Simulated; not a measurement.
# Ag2GdIn, PBE: a self-consistent calculation at fixed positions

Program: an electronic-structure code (development build), plane waves with its own PAW datasets. The cell is strained, with displaced atoms. It was generated, and needn't be a real material.

## Input

Lengths are in Å, energies in eV and positions fractional. Keys for the starting density, mixing and convergence are left out.

```yaml
crystal:
  lattice:
    - [-0.002307, 3.518919, 3.49867]
    - [3.51269, -0.013431, 3.509794]
    - [3.48872, 3.506072, 0.010539]
  atoms:
    - { symbol: Ag, position: [0.255108, 0.231545, 0.278388] }
    - { symbol: Ag, position: [0.785005, 0.710443, 0.735619] }
    - { symbol: Gd, position: [0.002672, 0.037633, 0.972607], spin: 7, spin_axis: [1.0, 0.0, 0.0] }
    - { symbol: In, position: [0.462998, 0.461212, 0.586963] }
kpoints:
  mp_grid: { grid: [5, 5, 5], shift: [0.5, 0.0, 0.0] }
magnetization:
  noncollinear: true
  spin_orbit: false
  spin_spiral: { q: [0.0, 0.0, 0.0] }
scf:
  occupations: { method: gaussian, width: 0.0566 }
hamiltonian:
  pseudopotentials: { kind: paw }
  xc: pbe
basis:
  ecutwfc: 420
```

## Result

- Free energy: -30112.0501 eV per cell, -7528.0125 eV per atom (its zero depends on the PAW datasets)
- Energy extrapolated to zero smearing: -30112.0489 eV per cell
- Valence electrons: 69
- k-points at the start of the run: 63
- Spin: spinor wavefunctions

Electrons near each atom are the smooth valence density's integral over a sphere (radii in Å: Ag 1.40, Gd 1.40, In 1.40). The spheres may overlap, only waves up to 11 Å⁻¹ are summed, and the values aren't ionic charges. The spin moments are the program's own, under a smooth weight round each atom that overlaps its neighbours', so an atom can show some of a neighbour's spin and they needn't add up to the total. Each is in the spiral's frame at its atom.

| Atom | Electrons | Spin moment (x, y, z), μB |
|---|---|---|
| Ag 1 | 18.15 | 0.01, 0.00, 0.00 |
| Ag 2 | 18.16 | 0.01, 0.00, 0.00 |
| Gd 3 | 15.79 | 6.67, 0.00, 0.00 |
| In 4 | 11.52 | -0.01, 0.00, 0.00 |

Long-wave Fourier components of the smooth valence density, as its integral over the cell times exp(-iG·r), in electrons:

| h k l | d, Å | Re | Im |
|---|---|---|---|
| 0 1 0 | 4.068 | 1.40 | -5.69 |
| 1 0 0 | 4.051 | 6.50 | -2.74 |
| 1 1 1 | 4.047 | 6.63 | -0.34 |
| 0 0 1 | 4.031 | 0.59 | 7.27 |
| 1 0 1 | 3.519 | -7.79 | 3.93 |
| 0 1 1 | 3.502 | -7.23 | -7.09 |
| 1 1 0 | 3.499 | -8.94 | -0.61 |
| 1 -1 0 | 2.492 | 34.9 | -4.65 |
| 1 2 1 | 2.483 | 35.0 | 2.48 |
| 0 1 -1 | 2.481 | 33.1 | 5.82 |
| 2 1 1 | 2.481 | 36.0 | -2.28 |
| 1 1 2 | 2.473 | 34.3 | -3.46 |
| 1 0 -1 | 2.467 | 33.5 | 1.02 |
| 1 -1 1 | 2.126 | 2.69 | 5.29 |

This state isn't known to be the ground state.
